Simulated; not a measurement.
# Pb2Pd2O4, PBE with spin-orbit coupling: a self-consistent calculation at fixed positions

Program: an electronic-structure code (development build), plane waves with its own PAW datasets. The cell is strained, with displaced atoms. It was generated, and needn't be a real material.

## Input

Lengths are in Å, energies in eV and positions fractional. Keys for the starting density, mixing and convergence are left out.

```yaml
crystal:
  lattice:
    - [-0.003176, -0.006828, 4.65353]
    - [4.771114, -2.724528, 2.327544]
    - [4.763819, 2.706396, -2.333991]
  atoms:
    - { symbol: Pb, position: [0.984992, 0.758188, 0.254019] }
    - { symbol: Pb, position: [0.026259, 0.205592, 0.780371] }
    - { symbol: Pd, position: [0.526796, 0.996346, 0.496327], spin: 1, spin_axis: [0.79992, 0.45445, -0.39192] }
    - { symbol: Pd, position: [0.529817, 0.486183, 0.015014], spin: 1, spin_axis: [0.79992, 0.45445, -0.39192] }
    - { symbol: O, position: [0.960561, 0.374554, 0.33907] }
    - { symbol: O, position: [0.457379, 0.166493, 0.15171] }
    - { symbol: O, position: [0.988976, 0.646626, 0.650878] }
    - { symbol: O, position: [0.469575, 0.874848, 0.845215] }
kpoints:
  mp_grid: { grid: [5, 4, 4], shift: [0.0, 0.0, 0.5] }
magnetization:
  noncollinear: true
  spin_orbit: true
scf:
  occupations: { method: fermi_dirac }
hamiltonian:
  pseudopotentials: { kind: paw_fr }
  xc: pbe
basis:
  ecutwfc: 420
```

## Result

- Free energy: -40103.9345 eV per cell, -5012.9918 eV per atom (its zero depends on the PAW datasets)
- Energy extrapolated to zero smearing: -40103.9224 eV per cell
- Valence electrons: 88
- k-points at the start of the run: 80
- Spin: spinor wavefunctions, with every site's spin moment under 0.01 μB

Electrons near each atom are the smooth valence density's integral over a sphere (radii in Å: Pb 1.40, Pd 1.40, O 0.95). The spheres may overlap, only waves up to 11 Å⁻¹ are summed, and the values aren't ionic charges.

| Atom | Electrons |
|---|---|
| Pb 1 | 12.08 |
| Pb 2 | 12.20 |
| Pd 3 | 17.72 |
| Pd 4 | 17.64 |
| O 5 | 5.70 |
| O 6 | 5.75 |
| O 7 | 5.66 |
| O 8 | 5.70 |

Long-wave Fourier components of the smooth valence density, as the integral over the cell of the density times exp(-iG·r), in electrons:

| h k l | d, Å | Re | Im |
|---|---|---|---|
| 0 1 1 | 4.767 | -14.8 | 0.03 |
| 0 1 0 | 4.722 | 2.88 | -0.92 |
| 0 0 1 | 4.707 | 1.79 | -2.02 |
| 1 0 -1 | 4.184 | -12.8 | -3.47 |
| 1 1 0 | 4.180 | -11.6 | -0.55 |
| 1 1 -1 | 3.537 | 8.83 | -5.72 |
| 1 0 0 | 3.527 | -8.09 | 3.34 |
| 1 2 0 | 2.843 | -35.7 | -1.22 |
| 1 -1 -1 | 2.840 | 36.8 | -4.06 |
| 1 0 -2 | 2.839 | -35.0 | 0.27 |
| 1 1 1 | 2.830 | 35.2 | -3.96 |
| 0 2 1 | 2.747 | 3.16 | 1.73 |
| 0 1 2 | 2.738 | 0.00 | 2.65 |
| 0 1 -1 | 2.712 | -17.5 | -6.73 |

This state isn't known to be the ground state.
